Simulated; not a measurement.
# Ni2Co2O4Lu2H4, PBE: a self-consistent calculation at fixed positions

Program: an electronic-structure code (development build), plane waves with its own PAW datasets. The cell is a stack of two films. It was generated, and needn't be a real material.

## Input

Lengths are in Å, energies in eV and positions fractional. Keys for the starting density, mixing and convergence are left out.

```yaml
crystal:
  lattice:
    - [5.551945, -0.044856, -0.127657]
    - [-0.35859, 3.223843, 0.054643]
    - [-0.204925, 0.129964, 9.227195]
  atoms:
    - { symbol: Ni, position: [0.374656, 0.815695, 0.154425] }
    - { symbol: Ni, position: [0.437648, 0.358922, 0.384012] }
    - { symbol: Co, position: [0.858609, 0.476989, 0.051612] }
    - { symbol: Co, position: [0.891985, 0.096763, 0.286989] }
    - { symbol: O, position: [0.718784, 0.005058, 0.140532] }
    - { symbol: O, position: [0.742001, 0.536184, 0.362456] }
    - { symbol: O, position: [0.076802, 0.646575, 0.184695] }
    - { symbol: O, position: [0.108315, 0.202956, 0.430241] }
    - { symbol: Lu, position: [0.740786, 0.16643, 0.627525] }
    - { symbol: Lu, position: [0.239415, 0.706108, 0.869314] }
    - { symbol: H, position: [0.003635, 0.657649, 0.626969] }
    - { symbol: H, position: [0.484519, 0.172582, 0.876477] }
    - { symbol: H, position: [0.501933, 0.65902, 0.632423] }
    - { symbol: H, position: [0.990236, 0.161388, 0.8489] }
kpoints:
  mp_grid: { grid: [3, 6, 2], shift: [0.5, 0.0, 0.5] }
magnetization:
  spin_polarized: false
scf:
  occupations: { method: fermi_dirac }
  lower_state_search: "off"
hamiltonian:
  pseudopotentials: { kind: paw }
  xc: pbe
basis:
  ecutwfc: 420
```

## Result

- Free energy: -53724.0444 eV per cell, -3837.4317 eV per atom (its zero depends on the PAW datasets)
- Energy extrapolated to zero smearing: -53723.8785 eV per cell
- Valence electrons: 148
- k-points at the start of the run: 18
- Spin: not polarised

Electrons near each atom are the smooth valence density's integral over a sphere (radii in Å: Ni 1.38, Co 1.39, O 0.95, Lu 1.40, H 0.66). The spheres may overlap, only waves up to 11 Å⁻¹ are summed, and the values aren't ionic charges.

| Atom | Electrons |
|---|---|
| Ni 1 | 18.17 |
| Ni 2 | 18.11 |
| Co 3 | 17.35 |
| Co 4 | 18.40 |
| O 5 | 5.84 |
| O 6 | 5.69 |
| O 7 | 5.77 |
| O 8 | 5.61 |
| Lu 9 | 22.82 |
| Lu 10 | 22.94 |
| H 11 | 0.65 |
| H 12 | 0.68 |
| H 13 | 0.67 |
| H 14 | 0.67 |

Long-wave Fourier components of the smooth valence density, as its integral over the cell times exp(-iG·r), in electrons:

| h k l | d, Å | Re | Im |
|---|---|---|---|
| 0 0 1 | 9.217 | 5.08 | -26.5 |
| 1 0 0 | 5.509 | 2.96 | 8.29 |
| 1 0 -1 | 4.818 | 6.03 | -20.1 |
| 1 0 1 | 4.645 | 14.0 | -19.7 |
| 0 0 2 | 4.609 | -9.72 | -1.11 |
| 1 0 -2 | 3.610 | -37.5 | 3.89 |
| 1 0 2 | 3.465 | 35.1 | 0.92 |
| 0 1 0 | 3.220 | -2.92 | -5.37 |
| 0 0 3 | 3.072 | 3.57 | 1.89 |
| 0 1 1 | 3.067 | -13.2 | 39.2 |
| 0 1 -1 | 3.014 | -5.81 | 39.5 |
| 1 -1 0 | 2.934 | -38.1 | 13.6 |
| 1 -1 -1 | 2.836 | -31.7 | 14.9 |
| 1 -1 1 | 2.758 | -31.2 | -21.7 |

This state isn't known to be the ground state.
